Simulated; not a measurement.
# Sc2Cl6, PBE: a self-consistent calculation at fixed positions

Program: an electronic-structure code (development build), plane waves with its own PAW datasets. The cell matches entry 1558410 of the Crystallography Open Database, at 1.044 times its volume per atom.

## Input

Lengths are in Å, energies in eV and positions fractional. Keys for the starting density, mixing and convergence are left out.

```yaml
crystal:
  lattice:
    - [6.46936, 0.0, 0.0]
    - [-3.23468, 5.602633, 0.0]
    - [0.0, -3.735085, 6.015414]
  atoms:
    - { symbol: Sc, position: [0.3333, 0.6666, 0.9999] }
    - { symbol: Sc, position: [0.6667, 0.3334, 0.0001] }
    - { symbol: Cl, position: [0.7334, 0.1572, 0.2373] }
    - { symbol: Cl, position: [0.0801, 0.8135, 0.2373] }
    - { symbol: Cl, position: [0.4238, 0.5039, 0.2373] }
    - { symbol: Cl, position: [0.2666, 0.8428, 0.7627] }
    - { symbol: Cl, position: [0.9199, 0.1865, 0.7627] }
    - { symbol: Cl, position: [0.5762, 0.4961, 0.7627] }
kpoints:
  mp_grid: { grid: [4, 4, 3], shift: [0.0, 0.0, 0.0] }
magnetization:
  spin_polarized: false
scf:
  occupations: { method: fermi_dirac }
  lower_state_search: "off"
hamiltonian:
  pseudopotentials: { kind: paw }
  xc: pbe
basis:
  ecutwfc: 420
```

## Result

- Free energy: -10765.4847 eV per cell, -1345.6856 eV per atom (its zero depends on the PAW datasets)
- Energy extrapolated to zero smearing: -10765.4847 eV per cell
- Valence electrons: 64
- k-points at the start of the run: 26
- Spin: not polarised

Electrons near each atom are the smooth valence density's integral over a sphere (radii in Å: Sc 1.40, Cl 1.28). The spheres may overlap, only waves up to 11 Å⁻¹ are summed, and the values aren't ionic charges.

| Atom | Electrons |
|---|---|
| Sc 1 | 9.43 |
| Sc 2 | 9.43 |
| Cl 3 | 6.21 |
| Cl 4 | 6.21 |
| Cl 5 | 6.21 |
| Cl 6 | 6.21 |
| Cl 7 | 6.21 |
| Cl 8 | 6.21 |

Long-wave Fourier components of the smooth valence density, as its integral over the cell times exp(-iG·r), in electrons:

| h k l | d, Å | Re | Im |
|---|---|---|---|
| 0 0 1 | 6.015 | 21.0 | 0.00 |
| 0 1 -1 | 5.351 | -9.96 | 0.00 |
| 1 0 0 | 5.351 | -9.96 | 0.00 |
| 1 -1 0 | 5.351 | -9.96 | 0.00 |
| 0 1 0 | 4.760 | -8.87 | 0.00 |
| 1 0 -1 | 4.760 | -8.87 | 0.00 |
| 1 -1 1 | 4.760 | -8.87 | 0.00 |
| 1 0 1 | 3.514 | -6.58 | 0.00 |
| 1 -1 -1 | 3.514 | -6.58 | 0.00 |
| 0 1 -2 | 3.514 | -6.58 | 0.00 |
| 1 1 -1 | 3.235 | 1.60 | 0.00 |
| 1 -2 1 | 3.235 | 1.60 | 0.00 |
| 2 -1 0 | 3.235 | 1.60 | 0.00 |
| 0 1 1 | 3.034 | -5.49 | 0.00 |

This state isn't known to be the ground state.
